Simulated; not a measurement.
# ReSmO2, HSE06: a self-consistent calculation at fixed positions

Program: an electronic-structure code (development build), plane waves with its own PAW datasets. The cell is a known structure type with other elements put in, at an estimated volume. It was generated, and needn't be a real material.

## Input

Lengths are in Å, energies in eV and positions fractional. Keys for the starting density, mixing and convergence are left out.

```yaml
crystal:
  lattice:
    - [1.82624119, 3.16313947, 0.0]
    - [-1.82624119, 3.16313947, 0.0]
    - [0.0, -2.10875998, 5.68163661]
  atoms:
    - { symbol: Re, position: [0.0, 0.0, 0.0], spin: 2.0 }
    - { symbol: Sm, position: [0.5, 0.5, 0.5], spin: 5.0 }
    - { symbol: O, position: [0.108, 0.108, 0.324] }
    - { symbol: O, position: [0.892, 0.892, 0.676] }
kpoints:
  mp_grid: { grid: [4, 4, 2], shift: [0, 0, 0] }
magnetization:
  spin_polarized: true
scf:
  occupations: { method: fermi_dirac }
hamiltonian:
  pseudopotentials: { kind: paw }
  xc: hse06
basis:
  ecutwfc: 420
```

## Result

The hybrid ran on the mesh above. Its free energy and density were then corrected to a 6×6×3 mesh, by adding the change that a PBE run showed between the two meshes.

- Free energy: -20250.9100 eV per cell, -5062.7275 eV per atom (its zero depends on the PAW datasets)
- Valence electrons: 43
- k-points at the start of the run: 14
- Spin: collinear
- Total spin moment of the cell: about 7.5 μB

Electrons near each atom are the smooth valence density's integral over a sphere (radii in Å: Re 1.40, Sm 1.40, O 0.95). The spheres may overlap, only waves up to 11 Å⁻¹ are summed, and the values aren't ionic charges. The spin moments are the program's own, from other spheres that don't overlap.

| Atom | Electrons | Spin moment, μB |
|---|---|---|
| Re 1 | 13.89 | 0.91 |
| Sm 2 | 13.76 | 5.05 |
| O 3 | 5.89 | 0.04 |
| O 4 | 5.89 | 0.04 |

Long-wave Fourier components of the smooth valence density, as its integral over the cell times exp(-iG·r), in electrons:

| h k l | d, Å | Re | Im |
|---|---|---|---|
| 0 0 1 | 5.682 | -5.44 | 0.00 |
| 1 0 0 | 3.110 | 6.55 | 0.00 |
| 0 1 0 | 3.110 | 6.55 | 0.00 |
| 1 1 -1 | 3.110 | 6.58 | 0.00 |
| 1 0 -1 | 2.966 | 18.4 | 0.00 |
| 0 1 -1 | 2.966 | 18.4 | 0.00 |
| 1 1 0 | 2.966 | 18.4 | 0.00 |
| 0 0 2 | 2.841 | 11.0 | 0.00 |
| 0 1 1 | 2.540 | 6.56 | 0.00 |
| 1 0 1 | 2.540 | 6.56 | 0.00 |
| 1 1 -2 | 2.540 | 6.54 | 0.00 |
| 0 1 -2 | 2.319 | -7.71 | 0.00 |
| 1 0 -2 | 2.319 | -7.71 | 0.00 |
| 1 1 1 | 2.319 | -7.69 | 0.00 |

This state isn't known to be the ground state. A hybrid can settle in a wrong state on a partly filled d or f shell, so these values are doubtful.
